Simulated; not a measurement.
# Cl8Pa2, PBE: a self-consistent calculation at fixed positions

Program: an electronic-structure code (development build), plane waves with its own PAW datasets. The cell is a known structure type with other elements put in, at an estimated volume. It was generated, and needn't be a real material.

## Input

Lengths are in Å, energies in eV and positions fractional. Keys for the starting density, mixing and convergence are left out.

```yaml
crystal:
  lattice:
    - [-4.218085, 4.218085, 3.803638]
    - [4.218085, -4.218085, 3.803638]
    - [4.218085, 4.218085, -3.803638]
  atoms:
    - { symbol: Cl, position: [0.361, 0.804, 0.557] }
    - { symbol: Cl, position: [0.804, 0.747, 0.443] }
    - { symbol: Cl, position: [0.747, 0.804, 0.943] }
    - { symbol: Cl, position: [0.804, 0.361, 0.057] }
    - { symbol: Cl, position: [0.639, 0.196, 0.443] }
    - { symbol: Cl, position: [0.196, 0.639, 0.943] }
    - { symbol: Cl, position: [0.253, 0.196, 0.057] }
    - { symbol: Cl, position: [0.196, 0.253, 0.557] }
    - { symbol: Pa, position: [0.125, 0.875, 0.25] }
    - { symbol: Pa, position: [0.875, 0.125, 0.75] }
kpoints:
  mp_grid: { grid: [3, 3, 3], shift: [0.0, 0.0, 0.0] }
magnetization:
  spin_polarized: false
scf:
  occupations: { method: fermi_dirac }
  lower_state_search: "off"
hamiltonian:
  pseudopotentials: { kind: paw }
  xc: pbe
basis:
  ecutwfc: 420
```

## Result

- Free energy: -35950.2106 eV per cell, -3595.0211 eV per atom (its zero depends on the PAW datasets)
- Energy extrapolated to zero smearing: -35949.9221 eV per cell
- Valence electrons: 82
- k-points at the start of the run: 6
- Spin: not polarised

Electrons near each atom are the smooth valence density's integral over a sphere (radii in Å: Cl 1.28, Pa 1.40). The spheres may overlap, only waves up to 11 Å⁻¹ are summed, and the values aren't ionic charges.

| Atom | Electrons |
|---|---|
| Cl 1 | 6.25 |
| Cl 2 | 6.25 |
| Cl 3 | 6.25 |
| Cl 4 | 6.25 |
| Cl 5 | 6.25 |
| Cl 6 | 6.25 |
| Cl 7 | 6.25 |
| Cl 8 | 6.25 |
| Pa 9 | 9.64 |
| Pa 10 | 9.64 |

Long-wave Fourier components of the smooth valence density, as its integral over the cell times exp(-iG·r), in electrons:

| h k l | d, Å | Re | Im |
|---|---|---|---|
| 0 1 0 | 5.649 | 13.1 | 0.00 |
| 0 1 -1 | 5.649 | -13.1 | 0.00 |
| 1 0 0 | 5.649 | 13.1 | 0.00 |
| 1 0 -1 | 5.649 | 13.1 | 0.00 |
| 1 -1 1 | 4.218 | -19.3 | 0.00 |
| 1 -1 -1 | 4.218 | 19.3 | 0.00 |
| 2 -1 0 | 3.380 | 1.48 | 0.00 |
| 2 -1 -1 | 3.380 | -1.48 | 0.00 |
| 0 1 1 | 3.380 | -1.48 | 0.00 |
| 0 1 -2 | 3.380 | 1.48 | 0.00 |
| 1 0 1 | 3.380 | 1.48 | 0.00 |
| 1 0 -2 | 3.380 | 1.48 | 0.00 |
| 1 -2 0 | 3.380 | 1.48 | 0.00 |
| 1 -2 1 | 3.380 | 1.48 | 0.00 |

This state isn't known to be the ground state.
